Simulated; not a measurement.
# BaSnAg2Se4, r2SCAN: a self-consistent calculation at fixed positions

Program: an electronic-structure code (development build), plane waves with its own PAW datasets. The cell is strained, with displaced atoms. It was generated, and needn't be a real material.

## Input

Lengths are in Å, energies in eV and positions fractional. Keys for the starting density, mixing and convergence are left out.

```yaml
crystal:
  lattice:
    - [-3.53089, 3.710926, 4.126291]
    - [3.53209, -3.693651, 4.111776]
    - [3.526304, 3.689299, -4.110752]
  atoms:
    - { symbol: Ba, position: [0.963185, 0.020971, 0.959433] }
    - { symbol: Sn, position: [0.45661, 0.476941, 0.00063] }
    - { symbol: Ag, position: [0.615856, 0.137317, 0.444967] }
    - { symbol: Ag, position: [0.3083, 0.855988, 0.517877] }
    - { symbol: Se, position: [0.545349, 0.51765, 0.395116] }
    - { symbol: Se, position: [0.132587, 0.186275, 0.629464] }
    - { symbol: Se, position: [0.451175, 0.867486, 0.96497] }
    - { symbol: Se, position: [0.848519, 0.48453, 0.964554] }
kpoints:
  mp_grid: { grid: [3, 4, 4], shift: [0.0, 0.0, 0.0] }
magnetization:
  spin_polarized: false
scf:
  occupations: { method: tetrahedron }
  lower_state_search: "off"
hamiltonian:
  pseudopotentials: { kind: paw }
  xc: r2scan
basis:
  ecutwfc: 500
```

## Result

- Free energy: -49128.3561 eV per cell, -6141.0445 eV per atom (its zero depends on the PAW datasets)
- Valence electrons: 126
- k-points at the start of the run: 26
- Spin: not polarised

Electrons near each atom are the smooth valence density's integral over a sphere (radii in Å: Ba 1.40, Sn 1.40, Ag 1.40, Se 1.40). The spheres may overlap, only waves up to 11 Å⁻¹ are summed, and the values aren't ionic charges.

| Atom | Electrons |
|---|---|
| Ba 1 | 7.33 |
| Sn 2 | 12.65 |
| Ag 3 | 18.07 |
| Ag 4 | 17.97 |
| Se 5 | 15.21 |
| Se 6 | 15.41 |
| Se 7 | 15.14 |
| Se 8 | 15.04 |

Long-wave Fourier components of the smooth valence density, as the integral over the cell of the density times exp(-iG·r), in electrons:

| h k l | d, Å | Re | Im |
|---|---|---|---|
| 1 0 0 | 5.517 | -32.1 | -5.18 |
| 0 1 -1 | 5.494 | -25.1 | 2.13 |
| 0 1 0 | 5.361 | 3.32 | -4.40 |
| 1 0 -1 | 5.359 | -1.50 | -4.73 |
| 1 -1 0 | 5.111 | -9.03 | -4.60 |
| 0 0 1 | 5.104 | -7.51 | 5.59 |
| 1 1 -1 | 4.119 | -27.7 | 4.58 |
| 1 -1 1 | 3.700 | 0.61 | 6.00 |
| 1 -1 -1 | 3.529 | 8.48 | 3.29 |
| 2 0 -1 | 3.211 | 22.7 | 45.4 |
| 1 1 0 | 3.210 | 13.8 | -29.3 |
| 0 2 -1 | 3.203 | 27.3 | 31.0 |
| 1 1 -2 | 3.201 | 19.8 | -26.8 |
| 2 -1 0 | 3.050 | 20.0 | -9.26 |

This state isn't known to be the ground state.
